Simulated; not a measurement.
# Sb4V2O10, BLYP: a self-consistent calculation at fixed positions

Program: an electronic-structure code (development build), plane waves with its own PAW datasets. The cell is strained, with displaced atoms. It was generated, and needn't be a real material.

## Input

Lengths are in Å, energies in eV and positions fractional. Keys for the starting density, mixing and convergence are left out.

```yaml
crystal:
  lattice:
    - [9.49931611, 2.35893289, -0.04200546]
    - [9.51445638, -2.41576416, -0.05552123]
    - [0.55152211, -0.01700848, -5.53279941]
  atoms:
    - { symbol: Sb, position: [0.87811109, 0.45462115, 0.85402002], spin: 0.6 }
    - { symbol: Sb, position: [0.56238679, 0.11310293, 0.64711877], spin: 0.6 }
    - { symbol: Sb, position: [0.10291268, 0.56415611, 0.15863832], spin: 0.6 }
    - { symbol: Sb, position: [0.44776367, 0.86450465, 0.35398507], spin: 0.6 }
    - { symbol: V, position: [0.38916416, 0.6069609, 0.73406241], spin: -3.83 }
    - { symbol: V, position: [0.63110322, 0.36499989, 0.26151647], spin: 3.83 }
    - { symbol: O, position: [0.03866719, 0.96736523, 0.76493033], spin: 0.6 }
    - { symbol: O, position: [0.93726059, 0.05003594, 0.25295564], spin: 0.6 }
    - { symbol: O, position: [0.53742101, 0.59282141, 0.95678217], spin: 0.6 }
    - { symbol: O, position: [0.41750188, 0.43123949, 0.51410881], spin: 0.6 }
    - { symbol: O, position: [0.42856263, 0.43274765, 0.01162019], spin: 0.6 }
    - { symbol: O, position: [0.59444174, 0.55169736, 0.48274648], spin: 0.6 }
    - { symbol: O, position: [0.61034937, 0.80403799, 0.6531001], spin: 0.6 }
    - { symbol: O, position: [0.21308367, 0.38711822, 0.84076038], spin: 0.6 }
    - { symbol: O, position: [0.39492988, 0.19002045, 0.37018161], spin: 0.6 }
    - { symbol: O, position: [0.80458319, 0.60213691, 0.15806486], spin: 0.6 }
kpoints:
  mp_grid: { grid: [4, 4, 3], shift: [0.0, 0.0, 0.5] }
magnetization:
  spin_polarized: true
scf:
  occupations: { method: gaussian, width: 0.1605 }
  lower_state_search: "off"
hamiltonian:
  pseudopotentials: { kind: paw }
  xc: blyp
total_charge: 1
basis:
  ecutwfc: 420
```

## Result

- Free energy: -37546.8185 eV per cell, -2346.6762 eV per atom (its zero depends on the PAW datasets)
- Valence electrons: 145
- Spin: collinear
- Total spin moment of the cell: about -1.0 μB

Electrons near each atom are the smooth valence density's integral over a sphere (radii in Å: Sb 1.40, V 1.40, O 0.95). The spheres may overlap, only waves up to 11 Å⁻¹ are summed, and the values aren't ionic charges. The spin moments are the program's own, from other spheres that don't overlap.

| Atom | Electrons | Spin moment, μB |
|---|---|---|
| Sb 1 | 13.18 | 0.00 |
| Sb 2 | 13.40 | 0.00 |
| Sb 3 | 12.94 | 0.00 |
| Sb 4 | 13.19 | 0.00 |
| V 5 | 13.27 | -0.28 |
| V 6 | 13.92 | -0.38 |
| O 7 | 5.54 | 0.04 |
| O 8 | 5.86 | 0.04 |
| O 9 | 5.64 | -0.01 |
| O 10 | 5.72 | 0.00 |
| O 11 | 5.65 | 0.00 |
| O 12 | 5.74 | 0.00 |
| O 13 | 5.71 | 0.00 |
| O 14 | 5.73 | 0.00 |
| O 15 | 5.72 | 0.00 |
| O 16 | 5.74 | 0.00 |

Long-wave Fourier components of the smooth valence density, as its integral over the cell times exp(-iG·r), in electrons:

| h k l | d, Å | Re | Im |
|---|---|---|---|
| 1 1 0 | 9.455 | 5.69 | 0.91 |
| 0 0 1 | 5.530 | -3.26 | 1.08 |
| 1 1 1 | 5.006 | -0.57 | -0.56 |
| 2 2 0 | 4.728 | 9.17 | -0.04 |
| 0 1 0 | 4.635 | -33.5 | 0.48 |
| 1 0 0 | 4.623 | -33.0 | 2.62 |
| 1 1 -1 | 4.570 | -0.29 | -0.40 |
| 1 2 0 | 3.816 | 13.7 | -1.16 |
| 2 1 0 | 3.796 | 9.21 | 0.76 |
| 2 2 1 | 3.794 | 2.43 | 2.58 |
| 0 1 1 | 3.608 | -24.4 | 0.78 |
| 1 0 1 | 3.583 | 29.6 | -3.49 |
| 1 0 -1 | 3.512 | 23.9 | 2.24 |
| 0 1 -1 | 3.499 | -22.1 | 1.74 |

This state isn't known to be the ground state.
